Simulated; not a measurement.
# La2BiMgS6, r2SCAN: a self-consistent calculation at fixed positions

Program: an electronic-structure code (development build), plane waves with its own PAW datasets. The cell is a known structure type with other elements put in, at an estimated volume. It was generated, and needn't be a real material.

## Input

Lengths are in Å, energies in eV and positions fractional. Keys for the starting density, mixing and convergence are left out.

```yaml
crystal:
  lattice:
    - [3.260677, 1.882551, 5.256324]
    - [-3.260677, 1.882551, 5.256324]
    - [0.0, -3.765102, 5.256324]
  atoms:
    - { symbol: La, position: [0.752, 0.752, 0.752] }
    - { symbol: Bi, position: [0.503, 0.503, 0.503] }
    - { symbol: Mg, position: [0.0, 0.0, 0.0] }
    - { symbol: S, position: [0.69, 0.255, 0.789] }
    - { symbol: S, position: [0.789, 0.69, 0.255] }
    - { symbol: S, position: [0.255, 0.789, 0.69] }
    - { symbol: S, position: [0.208, 0.324, 0.735] }
    - { symbol: S, position: [0.735, 0.208, 0.324] }
    - { symbol: S, position: [0.324, 0.735, 0.208] }
    - { symbol: La, position: [0.248, 0.248, 0.248] }
kpoints:
  mp_grid: { grid: [4, 4, 4], shift: [0.5, 0.5, 0.5] }
magnetization:
  spin_polarized: false
scf:
  occupations: { method: fermi_dirac }
  lower_state_search: "off"
hamiltonian:
  pseudopotentials: { kind: paw }
  xc: r2scan
basis:
  ecutwfc: 500
```

## Result

- Free energy: -32307.2771 eV per cell, -3230.7277 eV per atom (its zero depends on the PAW datasets)
- Energy extrapolated to zero smearing: -32307.2384 eV per cell
- Valence electrons: 83
- k-points at the start of the run: 12
- Spin: not polarised

Electrons near each atom are the smooth valence density's integral over a sphere (radii in Å: La 1.40, Bi 1.40, Mg 1.40, S 1.32). The spheres may overlap, only waves up to 11 Å⁻¹ are summed, and the values aren't ionic charges.

| Atom | Electrons |
|---|---|
| La 1 | 8.10 |
| Bi 2 | 14.19 |
| Mg 3 | 9.38 |
| S 4 | 5.77 |
| S 5 | 5.77 |
| S 6 | 5.77 |
| S 7 | 5.76 |
| S 8 | 5.76 |
| S 9 | 5.76 |
| La 10 | 8.07 |

Long-wave Fourier components of the smooth valence density, as its integral over the cell times exp(-iG·r), in electrons:

| h k l | d, Å | Re | Im |
|---|---|---|---|
| 0 0 1 | 5.317 | -4.98 | 0.40 |
| 0 1 0 | 5.317 | -4.98 | 0.40 |
| 1 0 0 | 5.317 | -4.98 | 0.40 |
| 1 1 1 | 5.256 | -6.53 | 0.64 |
| 1 0 1 | 4.591 | 13.6 | 0.12 |
| 1 1 0 | 4.591 | 13.6 | 0.12 |
| 0 1 1 | 4.591 | 13.6 | 0.12 |
| 0 1 -1 | 3.261 | 18.1 | 0.54 |
| 1 0 -1 | 3.261 | 18.1 | -0.54 |
| 1 -1 0 | 3.261 | 18.1 | 0.54 |
| 1 1 2 | 3.233 | 19.4 | -0.26 |
| 2 1 1 | 3.233 | 19.4 | -0.26 |
| 1 2 1 | 3.233 | 19.4 | -0.26 |
| 1 1 -1 | 2.780 | 0.37 | -0.27 |

This state isn't known to be the ground state.
